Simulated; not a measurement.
# N4Tb2, a composed functional: a self-consistent calculation at fixed positions

Program: an electronic-structure code (development build), plane waves with its own PAW datasets. The cell is a known structure type with other elements put in, at an estimated volume. It was generated, and needn't be a real material.

## Input

Lengths are in Å, energies in eV and positions fractional. Keys for the starting density, mixing and convergence are left out.

```yaml
crystal:
  lattice:
    - [0.0, 3.401414, 3.401414]
    - [3.401414, 0.0, 3.401414]
    - [3.401414, 3.401414, 0.0]
  atoms:
    - { symbol: "N", position: [0.625, 0.625, 0.625] }
    - { symbol: "N", position: [0.125, 0.625, 0.625] }
    - { symbol: "N", position: [0.625, 0.625, 0.125] }
    - { symbol: "N", position: [0.625, 0.125, 0.625] }
    - { symbol: Tb, position: [0.0, 0.0, 0.0] }
    - { symbol: Tb, position: [0.25, 0.25, 0.25] }
kpoints:
  mp_grid: { grid: [3, 3, 3], shift: [0, 0, 0] }
magnetization:
  spin_polarized: false
scf:
  occupations: { method: fermi_dirac, width: 0.0203 }
hamiltonian:
  pseudopotentials: { kind: paw }
  xc:
    exchange: hjs_pbesol
    correlation: pbesol
    exx: { coeff: 0.231, omega: 0.294 }
basis:
  ecutwfc: 420
```

## Result

The hybrid ran on the mesh above. Its free energy and density were then corrected to a 5×5×5 mesh, by adding the change that a PBEsol run showed between the two meshes.

- Free energy: -21225.4778 eV per cell, -3537.5796 eV per atom (its zero depends on the PAW datasets)
- Valence electrons: 58
- Spin: not polarised

Electrons near each atom are the smooth valence density's integral over a sphere (radii in Å: N 1.02, Tb 1.40). The spheres may overlap, only waves up to 11 Å⁻¹ are summed, and the values aren't ionic charges.

| Atom | Electrons |
|---|---|
| N 1 | 4.37 |
| N 2 | 4.37 |
| N 3 | 4.37 |
| N 4 | 4.37 |
| Tb 5 | 16.76 |
| Tb 6 | 16.76 |

Long-wave Fourier components of the smooth valence density, as its integral over the cell times exp(-iG·r), in electrons:

| h k l | d, Å | Re | Im |
|---|---|---|---|
| 0 0 1 | 3.928 | 8.08 | -8.08 |
| 0 1 0 | 3.928 | 8.08 | -8.08 |
| 1 0 0 | 3.928 | 8.08 | -8.08 |
| 1 1 1 | 3.928 | 8.08 | 8.08 |
| 0 1 -1 | 2.405 | 18.7 | 0.00 |
| 1 0 -1 | 2.405 | 18.7 | 0.00 |
| 1 1 2 | 2.405 | 18.7 | 0.00 |
| 1 2 1 | 2.405 | 18.7 | 0.00 |
| 1 -1 0 | 2.405 | 18.7 | 0.00 |
| 2 1 1 | 2.405 | 18.7 | 0.00 |
| 0 1 2 | 2.051 | 10.9 | 10.9 |
| 0 2 1 | 2.051 | 10.9 | 10.9 |
| 1 0 2 | 2.051 | 10.9 | 10.9 |
| 1 1 -1 | 2.051 | 10.9 | -10.9 |

This state isn't known to be the ground state.
